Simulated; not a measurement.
# Zn8KRu4, a composed functional: a self-consistent calculation at fixed positions

Program: an electronic-structure code (development build), plane waves with its own PAW datasets. The cell is a known structure type with other elements put in, at an estimated volume. It was generated, and needn't be a real material.

## Input

Lengths are in Å, energies in eV and positions fractional. Keys for the starting density, mixing and convergence are left out.

```yaml
crystal:
  lattice:
    - [0.0, 0.0, 3.414523]
    - [5.396956, -5.396956, 1.707262]
    - [5.396956, 5.396956, -1.707262]
  atoms:
    - { symbol: Zn, position: [0.1578, 0.388, 0.7036] }
    - { symbol: Zn, position: [0.5458, 0.2964, 0.388] }
    - { symbol: Zn, position: [0.8422, 0.612, 0.2964] }
    - { symbol: Zn, position: [0.4542, 0.7036, 0.612] }
    - { symbol: K, position: [0.5, 0.0, 0.0] }
    - { symbol: Ru, position: [0.1677, 0.1825, 0.5179] }
    - { symbol: Ru, position: [0.3502, 0.4821, 0.1825] }
    - { symbol: Ru, position: [0.8323, 0.8175, 0.4821] }
    - { symbol: Ru, position: [0.6498, 0.5179, 0.8175] }
    - { symbol: Zn, position: [0.1985, 0.9493, 0.3463] }
    - { symbol: Zn, position: [0.1478, 0.6537, 0.9493] }
    - { symbol: Zn, position: [0.8015, 0.0507, 0.6537] }
    - { symbol: Zn, position: [0.8522, 0.3463, 0.0507] }
kpoints:
  mp_grid: { grid: [6, 3, 3], shift: [0.0, 0.0, 0.0] }
magnetization:
  spin_polarized: false
scf:
  occupations: { method: fermi_dirac, width: 0.0425 }
  lower_state_search: "off"
hamiltonian:
  pseudopotentials: { kind: paw }
  xc:
    exchange: { pbe: { weight: 1.0, kappa: 0.95, mu: 0.2349 } }
    correlation: lda
basis:
  ecutwfc: 420
```

## Result

- Free energy: -52192.4889 eV per cell, -4014.8068 eV per atom (its zero depends on the PAW datasets)
- Energy extrapolated to zero smearing: -52192.4759 eV per cell
- Valence electrons: 169
- k-points at the start of the run: 28
- Spin: not polarised

Electrons near each atom are the smooth valence density's integral over a sphere (radii in Å: Zn 1.40, K 1.40, Ru 1.40). The spheres may overlap, only waves up to 11 Å⁻¹ are summed, and the values aren't ionic charges.

| Atom | Electrons |
|---|---|
| Zn 1 | 12.49 |
| Zn 2 | 12.49 |
| Zn 3 | 12.49 |
| Zn 4 | 12.49 |
| K 5 | 7.96 |
| Ru 6 | 16.20 |
| Ru 7 | 16.20 |
| Ru 8 | 16.20 |
| Ru 9 | 16.20 |
| Zn 10 | 12.11 |
| Zn 11 | 12.11 |
| Zn 12 | 12.11 |
| Zn 13 | 12.11 |

Long-wave Fourier components of the smooth valence density, as its integral over the cell times exp(-iG·r), in electrons:

| h k l | d, Å | Re | Im |
|---|---|---|---|
| 0 0 1 | 7.632 | -24.3 | 0.00 |
| 0 1 0 | 7.632 | -24.3 | 0.00 |
| 0 1 1 | 5.397 | -28.8 | 0.00 |
| 0 1 -1 | 5.397 | -28.8 | 0.00 |
| 0 0 2 | 3.816 | 9.04 | 0.00 |
| 0 2 0 | 3.816 | 9.04 | 0.00 |
| 0 1 -2 | 3.413 | 34.7 | 0.00 |
| 0 2 -1 | 3.413 | 15.1 | 0.00 |
| 0 1 2 | 3.413 | 15.1 | 0.00 |
| 0 2 1 | 3.413 | 34.7 | 0.00 |
| 1 0 0 | 3.256 | 1.40 | 0.00 |
| 1 0 -1 | 3.256 | 1.40 | 0.00 |
| 1 1 0 | 3.256 | 1.40 | 0.00 |
| 1 1 -1 | 3.256 | 1.40 | 0.00 |

This state isn't known to be the ground state.
